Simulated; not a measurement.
# Li2Fe2N6, a composed functional +U: a self-consistent calculation at fixed positions

Program: an electronic-structure code (development build), plane waves with its own PAW datasets. The cell is a known structure type with other elements put in, at an estimated volume. It was generated, and needn't be a real material.

## Input

Lengths are in Å, energies in eV and positions fractional. Keys for the starting density, mixing and convergence are left out.

```yaml
crystal:
  lattice:
    - [2.62411409, 4.54509853, 0.0]
    - [-2.62411409, 4.54509853, 0.0]
    - [0.0, -3.0300623, 4.62004347]
  atoms:
    - { symbol: Li, position: [0.2885, 0.2885, 0.8655], spin: 0.0 }
    - { symbol: Li, position: [0.7885, 0.7885, 0.3655], spin: 0.0 }
    - { symbol: Fe, position: [0.0127, 0.0127, 0.0381], spin: 4.0 }
    - { symbol: Fe, position: [0.5127, 0.5127, 0.5381], spin: 4.0 }
    - { symbol: "N", position: [0.1406, 0.3621, 0.2499], spin: 0.0 }
    - { symbol: "N", position: [0.7472, 0.1406, 0.2499], spin: 0.0 }
    - { symbol: "N", position: [0.3621, 0.7472, 0.2499], spin: 0.0 }
    - { symbol: "N", position: [0.2472, 0.8621, 0.7499], spin: 0.0 }
    - { symbol: "N", position: [0.8621, 0.6406, 0.7499], spin: 0.0 }
    - { symbol: "N", position: [0.6406, 0.2472, 0.7499], spin: 0.0 }
kpoints:
  mp_grid: { grid: [4, 4, 4], shift: [0.0, 0.0, 0.0] }
magnetization:
  spin_polarized: true
scf:
  occupations: { method: methfessel_paxton, width: 0.1117 }
  lower_state_search: "off"
hamiltonian:
  pseudopotentials: { kind: paw }
  xc:
    exchange: { pbe: { weight: 1.0, kappa: 0.952, mu: 0.1361 } }
    correlation: { pbe: 1.0 }
  hubbard:
    projectors: all-electron-ortho-atomic
    sites: [{ species: Fe, l: d, u: 2.36, j: 0.6 }]
basis:
  ecutwfc: 420
```

## Result

- Free energy: -11564.0770 eV per cell, -1156.4077 eV per atom (its zero depends on the PAW datasets)
- Energy extrapolated to zero smearing: -11564.0781 eV per cell
- Valence electrons: 68
- k-points at the start of the run: 36 (the crystal's symmetry wasn't imposed)
- Spin: collinear
- Total spin moment of the cell: about 0.0 μB

Electrons near each atom are the smooth valence density's integral over a sphere (radii in Å: Li 1.40, Fe 1.40, N 1.02). The spheres may overlap, only waves up to 11 Å⁻¹ are summed, and the values aren't ionic charges. The spin moments are the program's own, from other spheres that don't overlap.

| Atom | Electrons | Spin moment, μB |
|---|---|---|
| Li 1 | 3.05 | -0.01 |
| Li 2 | 3.05 | -0.01 |
| Fe 3 | 16.39 | 2.52 |
| Fe 4 | 16.39 | 2.52 |
| N 5 | 4.51 | -0.72 |
| N 6 | 4.51 | -0.72 |
| N 7 | 4.51 | -0.72 |
| N 8 | 4.51 | -0.72 |
| N 9 | 4.51 | -0.72 |
| N 10 | 4.51 | -0.72 |

Long-wave Fourier components of the smooth valence density, as its integral over the cell times exp(-iG·r), in electrons:

| h k l | d, Å | Re | Im |
|---|---|---|---|
| 1 1 0 | 3.801 | 25.2 | -1.83 |
| 0 1 -1 | 3.801 | 25.2 | 1.83 |
| 1 0 -1 | 3.801 | 25.2 | 1.83 |
| 0 1 1 | 2.756 | 19.0 | -9.49 |
| 1 0 1 | 2.756 | 19.0 | -9.49 |
| 1 1 -2 | 2.756 | 19.0 | 9.49 |
| 1 -1 0 | 2.624 | 16.2 | 0.00 |
| 1 2 -1 | 2.624 | 16.2 | 0.00 |
| 2 1 -1 | 2.624 | 16.2 | 0.00 |
| 0 0 2 | 2.310 | 1.44 | -5.58 |
| 1 2 0 | 2.282 | 11.0 | 0.01 |
| 2 1 0 | 2.282 | -11.0 | -0.01 |
| 1 -1 1 | 2.282 | 11.0 | 0.01 |
| 1 -1 -1 | 2.282 | -11.0 | 0.01 |

This state isn't known to be the ground state.
